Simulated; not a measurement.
# Fe2In4S8, a composed functional: a self-consistent calculation at fixed positions

Program: an electronic-structure code (development build), plane waves with its own PAW datasets. The cell is strained, with displaced atoms. It was generated, and needn't be a real material.

## Input

Lengths are in Å, energies in eV and positions fractional. Keys for the starting density, mixing and convergence are left out.

```yaml
crystal:
  lattice:
    - [0.001919, 5.292138, 5.289349]
    - [5.2854, 0.003514, 5.287755]
    - [5.288086, 5.293229, 0.000828]
  atoms:
    - { symbol: Fe, position: [0.997661, 0.991977, 0.001893] }
    - { symbol: Fe, position: [0.218777, 0.276114, 0.226314] }
    - { symbol: In, position: [0.559087, 0.635584, 0.661665] }
    - { symbol: In, position: [0.125709, 0.624678, 0.60705] }
    - { symbol: In, position: [0.612096, 0.664377, 0.077852] }
    - { symbol: In, position: [0.627925, 0.124225, 0.634464] }
    - { symbol: S, position: [0.396276, 0.353221, 0.391171] }
    - { symbol: S, position: [0.394678, 0.890658, 0.845275] }
    - { symbol: S, position: [0.392802, 0.391056, 0.850084] }
    - { symbol: S, position: [0.890249, 0.375504, 0.842616] }
    - { symbol: S, position: [0.887492, 0.371839, 0.389634] }
    - { symbol: S, position: [0.886335, 0.878094, 0.84919] }
    - { symbol: S, position: [0.397035, 0.825627, 0.393657] }
    - { symbol: S, position: [0.91607, 0.860261, 0.371047] }
kpoints:
  mp_grid: { grid: [3, 3, 3], shift: [0.5, 0.0, 0.5] }
magnetization:
  spin_polarized: false
scf:
  occupations: { method: cold, width: 0.2087 }
  lower_state_search: "off"
hamiltonian:
  pseudopotentials: { kind: paw }
  xc: { exchange: { b88: 0.86, pbe: 0.14 }, correlation: pbe }
basis:
  ecutwfc: 420
```

## Result

- Free energy: -38671.9624 eV per cell, -2762.2830 eV per atom (its zero depends on the PAW datasets)
- Energy extrapolated to zero smearing: -38671.9708 eV per cell
- Valence electrons: 132
- k-points at the start of the run: 14
- Spin: not polarised

Electrons near each atom are the smooth valence density's integral over a sphere (radii in Å: Fe 1.40, In 1.40, S 1.32). The spheres may overlap, only waves up to 11 Å⁻¹ are summed, and the values aren't ionic charges.

| Atom | Electrons |
|---|---|
| Fe 1 | 15.53 |
| Fe 2 | 15.56 |
| In 3 | 11.83 |
| In 4 | 11.62 |
| In 5 | 11.46 |
| In 6 | 11.57 |
| S 7 | 5.29 |
| S 8 | 5.53 |
| S 9 | 5.59 |
| S 10 | 5.29 |
| S 11 | 5.40 |
| S 12 | 5.40 |
| S 13 | 5.43 |
| S 14 | 5.38 |

Long-wave Fourier components of the smooth valence density, as its integral over the cell times exp(-iG·r), in electrons:

| h k l | d, Å | Re | Im |
|---|---|---|---|
| 1 1 1 | 6.109 | -3.52 | -1.16 |
| 0 0 1 | 6.107 | 0.93 | 7.95 |
| 1 0 0 | 6.106 | -1.15 | -2.76 |
| 0 1 0 | 6.103 | -1.76 | 4.76 |
| 1 0 1 | 5.291 | -3.08 | -5.38 |
| 1 1 0 | 5.288 | 3.19 | 1.30 |
| 0 1 1 | 5.286 | -0.12 | 1.37 |
| 2 1 1 | 3.741 | 25.3 | 1.10 |
| 1 1 2 | 3.741 | 25.0 | 3.20 |
| 0 1 -1 | 3.739 | 25.9 | 0.88 |
| 1 0 -1 | 3.739 | 23.9 | 10.6 |
| 1 2 1 | 3.738 | 25.2 | -2.01 |
| 1 -1 0 | 3.738 | 23.0 | 11.2 |
| 2 1 2 | 3.191 | 34.3 | -13.5 |

This state isn't known to be the ground state.
